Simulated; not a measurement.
# PbCa3Se, PBE: a self-consistent calculation at fixed positions

Program: an electronic-structure code (development build), plane waves with its own PAW datasets. The cell is a known structure type with other elements put in, then strained and with its atoms displaced. It was generated, and needn't be a real material.

## Input

Lengths are in Å, energies in eV and positions fractional. Keys for the starting density, mixing and convergence are left out.

```yaml
crystal:
  lattice:
    - [5.228045, 0.026617, 0.03051]
    - [0.026617, 5.249166, 0.036636]
    - [0.03051, 0.036636, 5.071105]
  atoms:
    - { symbol: Pb, position: [0.48152, 0.524755, 0.516293] }
    - { symbol: Ca, position: [0.481692, 0.020634, 0.983434] }
    - { symbol: Ca, position: [0.981875, 0.469829, 0.942372] }
    - { symbol: Ca, position: [0.011164, 0.002731, 0.48732] }
    - { symbol: Se, position: [0.984225, 0.999428, 0.986258] }
kpoints:
  mp_grid: { grid: [4, 4, 4], shift: [0.5, 0.5, 0.5] }
magnetization:
  spin_polarized: false
scf:
  occupations: { method: fermi_dirac, width: 0.0513 }
  lower_state_search: "off"
hamiltonian:
  pseudopotentials: { kind: paw }
  xc: pbe
basis:
  ecutwfc: 420
```

## Result

- Free energy: -22829.7786 eV per cell, -4565.9557 eV per atom (its zero depends on the PAW datasets)
- Energy extrapolated to zero smearing: -22829.7786 eV per cell
- Valence electrons: 60
- k-points at the start of the run: 32
- Spin: not polarised

Electrons near each atom are the smooth valence density's integral over a sphere (radii in Å: Pb 1.40, Ca 1.40, Se 1.40). The spheres may overlap, only waves up to 11 Å⁻¹ are summed, and the values aren't ionic charges.

| Atom | Electrons |
|---|---|
| Pb 1 | 12.06 |
| Ca 2 | 8.58 |
| Ca 3 | 8.60 |
| Ca 4 | 8.65 |
| Se 5 | 15.52 |

Long-wave Fourier components of the smooth valence density, as its integral over the cell times exp(-iG·r), in electrons:

| h k l | d, Å | Re | Im |
|---|---|---|---|
| 0 1 0 | 5.249 | 10.7 | -0.86 |
| 1 0 0 | 5.228 | 10.5 | -0.50 |
| 0 0 1 | 5.071 | 9.95 | 5.28 |
| 1 1 0 | 3.723 | 15.2 | -1.55 |
| 1 -1 0 | 3.685 | 14.7 | 2.20 |
| 0 1 1 | 3.673 | 15.5 | -5.19 |
| 1 0 1 | 3.661 | 14.1 | 3.89 |
| 0 1 -1 | 3.621 | 14.6 | -1.28 |
| 1 0 -1 | 3.619 | 14.4 | 1.39 |
| 1 1 1 | 3.027 | -12.3 | -0.83 |
| 1 -1 -1 | 2.983 | -12.0 | -0.25 |
| 1 -1 1 | 2.979 | -12.6 | -2.86 |
| 1 1 -1 | 2.975 | -13.0 | 1.60 |
| 0 2 0 | 2.624 | 30.5 | -1.54 |

This state isn't known to be the ground state.
